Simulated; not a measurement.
# Ho2Cu2Si2, r2SCAN: a self-consistent calculation at fixed positions

Program: an electronic-structure code (development build), plane waves with its own PAW datasets. The cell is a known structure type with other elements put in, at an estimated volume. It was generated, and needn't be a real material.

## Input

Lengths are in Å, energies in eV and positions fractional. Keys for the starting density, mixing and convergence are left out.

```yaml
crystal:
  lattice:
    - [4.164481, 0.0, 0.0]
    - [-2.082241, 3.606549, 0.0]
    - [0.0, 0.0, 7.737428]
  atoms:
    - { symbol: Ho, position: [0.0, 0.0, 0.0] }
    - { symbol: Ho, position: [0.0, 0.0, 0.5] }
    - { symbol: Cu, position: [0.3333, 0.6667, 0.25] }
    - { symbol: Cu, position: [0.6666, 0.3333, 0.75] }
    - { symbol: Si, position: [0.3333, 0.6667, 0.75] }
    - { symbol: Si, position: [0.6666, 0.3333, 0.25] }
kpoints:
  mp_grid: { grid: [5, 5, 3], shift: [0.0, 0.0, 0.0] }
magnetization:
  spin_polarized: false
scf:
  occupations: { method: fermi_dirac }
  lower_state_search: standard
hamiltonian:
  pseudopotentials: { kind: paw }
  xc: r2scan
basis:
  ecutwfc: 500
```

## Result

- Free energy: -37200.2803 eV per cell, -6200.0467 eV per atom (its zero depends on the PAW datasets)
- Energy extrapolated to zero smearing: -37199.8939 eV per cell
- Valence electrons: 88
- k-points at the start of the run: 18
- Spin: not polarised

Electrons near each atom are the smooth valence density's integral over a sphere (radii in Å: Ho 1.40, Cu 1.40, Si 1.40). The spheres may overlap, only waves up to 11 Å⁻¹ are summed, and the values aren't ionic charges.

| Atom | Electrons |
|---|---|
| Ho 1 | 18.88 |
| Ho 2 | 18.88 |
| Cu 3 | 18.76 |
| Cu 4 | 18.76 |
| Si 5 | 3.41 |
| Si 6 | 3.41 |

Long-wave Fourier components of the smooth valence density, as its integral over the cell times exp(-iG·r), in electrons:

| h k l | d, Å | Re | Im |
|---|---|---|---|
| 0 0 2 | 3.869 | -4.63 | 0.00 |
| 0 1 0 | 3.607 | 12.8 | 0.00 |
| 1 -1 0 | 3.607 | 12.8 | -0.01 |
| 1 0 0 | 3.607 | 12.8 | -0.01 |
| 0 1 1 | 3.269 | 23.8 | 0.00 |
| 0 1 -1 | 3.269 | -23.8 | 0.00 |
| 1 -1 1 | 3.269 | 23.8 | 0.01 |
| 1 -1 -1 | 3.269 | -23.8 | -0.01 |
| 1 0 1 | 3.269 | -23.8 | -0.01 |
| 1 0 -1 | 3.269 | 23.8 | 0.01 |
| 0 1 2 | 2.638 | 38.9 | 0.00 |
| 0 1 -2 | 2.638 | 38.9 | 0.00 |
| 1 -1 2 | 2.638 | 38.9 | 0.00 |
| 1 -1 -2 | 2.638 | 38.9 | 0.00 |

This state isn't known to be the ground state.
